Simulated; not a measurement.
# H2Al2Sr, r2SCAN: a self-consistent calculation at fixed positions

Program: an electronic-structure code (development build), plane waves with its own PAW datasets. The cell is strained, with displaced atoms. It was generated, and needn't be a real material.

## Input

Lengths are in Å, energies in eV and positions fractional. Keys for the starting density, mixing and convergence are left out.

```yaml
crystal:
  lattice:
    - [2.27975, 4.049094, -0.018773]
    - [-2.292843, 4.056653, -0.036265]
    - [0.01825, -0.033153, 4.717615]
  atoms:
    - { symbol: H, position: [0.32885, 0.33615, 0.096321] }
    - { symbol: H, position: [0.673044, 0.666908, 0.903279] }
    - { symbol: Al, position: [0.334844, 0.335012, 0.456672] }
    - { symbol: Al, position: [0.666831, 0.66494, 0.537587] }
    - { symbol: Sr, position: [0.001456, 0.995319, 0.993646] }
kpoints:
  mp_grid: { grid: [5, 5, 4], shift: [0.5, 0.0, 0.5] }
magnetization:
  spin_polarized: false
scf:
  occupations: { method: fermi_dirac }
  lower_state_search: "off"
hamiltonian:
  pseudopotentials: { kind: paw }
  xc: r2scan
basis:
  ecutwfc: 500
```

## Result

- Free energy: -4669.6586 eV per cell, -933.9317 eV per atom (its zero depends on the PAW datasets)
- Energy extrapolated to zero smearing: -4669.6560 eV per cell
- Valence electrons: 18
- k-points at the start of the run: 50
- Spin: not polarised

Electrons near each atom are the smooth valence density's integral over a sphere (radii in Å: H 0.66, Al 1.40, Sr 1.40). The spheres may overlap, only waves up to 11 Å⁻¹ are summed, and the values aren't ionic charges.

| Atom | Electrons |
|---|---|
| H 1 | 0.68 |
| H 2 | 0.67 |
| Al 3 | 2.15 |
| Al 4 | 2.13 |
| Sr 5 | 7.98 |

Long-wave Fourier components of the smooth valence density, as its integral over the cell times exp(-iG·r), in electrons:

| h k l | d, Å | Re | Im |
|---|---|---|---|
| 0 0 1 | 4.717 | 5.14 | 0.22 |
| 1 1 0 | 4.053 | 4.03 | 0.15 |
| 0 1 0 | 3.988 | 3.98 | 0.19 |
| 1 0 0 | 3.977 | 4.06 | -0.05 |
| 1 1 -1 | 3.095 | 3.63 | -0.08 |
| 0 1 -1 | 3.066 | 5.63 | -0.07 |
| 1 1 1 | 3.053 | 5.55 | 0.29 |
| 1 0 -1 | 3.041 | 5.60 | -0.25 |
| 1 0 1 | 3.040 | 3.58 | 0.15 |
| 0 1 1 | 3.025 | 3.52 | 0.34 |
| 0 0 2 | 2.359 | 3.93 | 0.27 |
| 1 2 0 | 2.329 | 4.27 | 0.13 |
| 2 1 0 | 2.323 | 4.26 | 0.01 |
| 1 -1 0 | 2.286 | 4.11 | -0.11 |

This state isn't known to be the ground state.
